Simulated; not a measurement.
# Er2Ru4, r2SCAN: a self-consistent calculation at fixed positions

Program: an electronic-structure code (development build), plane waves with its own PAW datasets. The cell is a known structure type with other elements put in, then strained and with its atoms displaced. It was generated, and needn't be a real material.

## Input

Lengths are in Å, energies in eV and positions fractional. Keys for the starting density, mixing and convergence are left out.

```yaml
crystal:
  lattice:
    - [-0.032401, 3.823215, 3.870964]
    - [3.884143, -0.027024, 3.865587]
    - [3.922869, 3.856563, -0.065749]
  atoms:
    - { symbol: Er, position: [0.991, 0.000833, 0.002612], spin: 3.0 }
    - { symbol: Er, position: [0.249681, 0.247872, 0.238262], spin: -3.0 }
    - { symbol: Ru, position: [0.636606, 0.625207, 0.616721], spin: 2.0 }
    - { symbol: Ru, position: [0.113783, 0.625007, 0.618953], spin: -2.0 }
    - { symbol: Ru, position: [0.648275, 0.615701, 0.11187], spin: 2.0 }
    - { symbol: Ru, position: [0.61497, 0.144633, 0.627626], spin: -2.0 }
kpoints:
  mp_grid: { grid: [4, 4, 4], shift: [0.5, 0.5, 0.0] }
magnetization:
  spin_polarized: true
scf:
  occupations: { method: methfessel_paxton, width: 0.0769 }
hamiltonian:
  pseudopotentials: { kind: paw }
  xc: r2scan
basis:
  ecutwfc: 500
```

## Result

- Free energy: -47763.1553 eV per cell, -7960.5259 eV per atom (its zero depends on the PAW datasets)
- Energy extrapolated to zero smearing: -47763.1558 eV per cell
- Valence electrons: 108
- k-points at the start of the run: 32
- Spin: collinear
- Total spin moment of the cell: about -3.0 μB

Electrons near each atom are the smooth valence density's integral over a sphere (radii in Å: Er 1.40, Ru 1.40). The spheres may overlap, only waves up to 11 Å⁻¹ are summed, and the values aren't ionic charges. The spin moments are the program's own, from other spheres that don't overlap.

| Atom | Electrons | Spin moment, μB |
|---|---|---|
| Er 1 | 19.80 | 3.15 |
| Er 2 | 19.80 | -2.81 |
| Ru 3 | 15.05 | -0.99 |
| Ru 4 | 15.05 | -0.93 |
| Ru 5 | 15.05 | -0.80 |
| Ru 6 | 15.04 | -0.94 |

Long-wave Fourier components of the smooth valence density, as its integral over the cell times exp(-iG·r), in electrons:

| h k l | d, Å | Re | Im |
|---|---|---|---|
| 0 0 1 | 4.546 | 1.16 | 0.06 |
| 1 0 0 | 4.494 | 1.94 | 3.12 |
| 0 1 0 | 4.487 | -1.63 | -1.44 |
| 1 1 1 | 4.445 | -1.28 | 0.00 |
| 0 1 1 | 3.919 | 1.09 | -2.01 |
| 1 1 0 | 3.900 | -2.05 | 0.62 |
| 1 0 1 | 3.853 | -0.19 | -0.65 |
| 1 0 -1 | 2.790 | 27.2 | 1.37 |
| 0 1 -1 | 2.763 | 27.0 | -0.29 |
| 1 1 2 | 2.750 | 26.6 | 1.96 |
| 1 -1 0 | 2.746 | 26.8 | -4.04 |
| 1 2 1 | 2.740 | 26.9 | 5.19 |
| 2 1 1 | 2.720 | 26.6 | 0.27 |
| 0 1 2 | 2.375 | 17.6 | 24.8 |

A later search on this cell and these settings reached a state 10 meV per atom lower, so the state above isn't the ground state. An open f shell has many self-consistent states, and a run often ends in a higher one.
